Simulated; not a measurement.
# Cr2Cl4, a composed functional: a self-consistent calculation at fixed positions

Program: an electronic-structure code (development build), plane waves with its own PAW datasets. The cell matches entry 2310476 of the Crystallography Open Database, at 1.035 times its volume per atom.

## Input

Lengths are in Å, energies in eV and positions fractional. Keys for the starting density, mixing and convergence are left out.

```yaml
crystal:
  lattice:
    - [6.69828018, 0.0, 0.0]
    - [0.0, 6.02652999, 0.0]
    - [0.0, 0.0, 3.52061849]
  atoms:
    - { symbol: Cr, position: [0.0, 0.0, 0.0] }
    - { symbol: Cr, position: [0.5, 0.5, 0.5] }
    - { symbol: Cl, position: [0.359, 0.27, 0.0] }
    - { symbol: Cl, position: [0.641, 0.73, 0.0] }
    - { symbol: Cl, position: [0.859, 0.23, 0.5] }
    - { symbol: Cl, position: [0.141, 0.77, 0.5] }
kpoints:
  mp_grid: { grid: [3, 3, 5], shift: [0.5, 0.5, 0.5] }
magnetization:
  spin_polarized: false
scf:
  occupations: { method: fermi_dirac }
  lower_state_search: "off"
hamiltonian:
  pseudopotentials: { kind: paw }
  xc: { exchange: { pbe: 0.86, slater: 0.14 }, correlation: vwn5 }
basis:
  ecutwfc: 420
```

## Result

- Free energy: -11147.7381 eV per cell, -1857.9563 eV per atom (its zero depends on the PAW datasets)
- Energy extrapolated to zero smearing: -11147.4601 eV per cell
- Valence electrons: 56
- k-points at the start of the run: 12
- Spin: not polarised

Electrons near each atom are the smooth valence density's integral over a sphere (radii in Å: Cr 1.40, Cl 1.28). The spheres may overlap, only waves up to 11 Å⁻¹ are summed, and the values aren't ionic charges.

| Atom | Electrons |
|---|---|
| Cr 1 | 12.99 |
| Cr 2 | 12.99 |
| Cl 3 | 6.24 |
| Cl 4 | 6.24 |
| Cl 5 | 6.24 |
| Cl 6 | 6.24 |

Long-wave Fourier components of the smooth valence density, as its integral over the cell times exp(-iG·r), in electrons:

| h k l | d, Å | Re | Im |
|---|---|---|---|
| 1 1 0 | 4.480 | 24.2 | 0.00 |
| 1 -1 0 | 4.480 | 24.2 | 0.00 |
| 2 0 0 | 3.349 | 16.9 | 0.00 |
| 1 0 1 | 3.116 | 9.71 | 0.00 |
| 1 0 -1 | 3.116 | 9.71 | 0.00 |
| 0 1 1 | 3.040 | 17.0 | 0.00 |
| 0 1 -1 | 3.040 | 17.0 | 0.00 |
| 0 2 0 | 3.013 | 5.18 | 0.00 |
| 2 1 0 | 2.928 | 13.2 | 0.00 |
| 2 -1 0 | 2.928 | -13.2 | 0.00 |
| 1 1 1 | 2.768 | -9.47 | 0.00 |
| 1 1 -1 | 2.768 | -9.47 | 0.00 |
| 1 -1 1 | 2.768 | 9.47 | 0.00 |
| 1 -1 -1 | 2.768 | 9.47 | 0.00 |

This state isn't known to be the ground state.
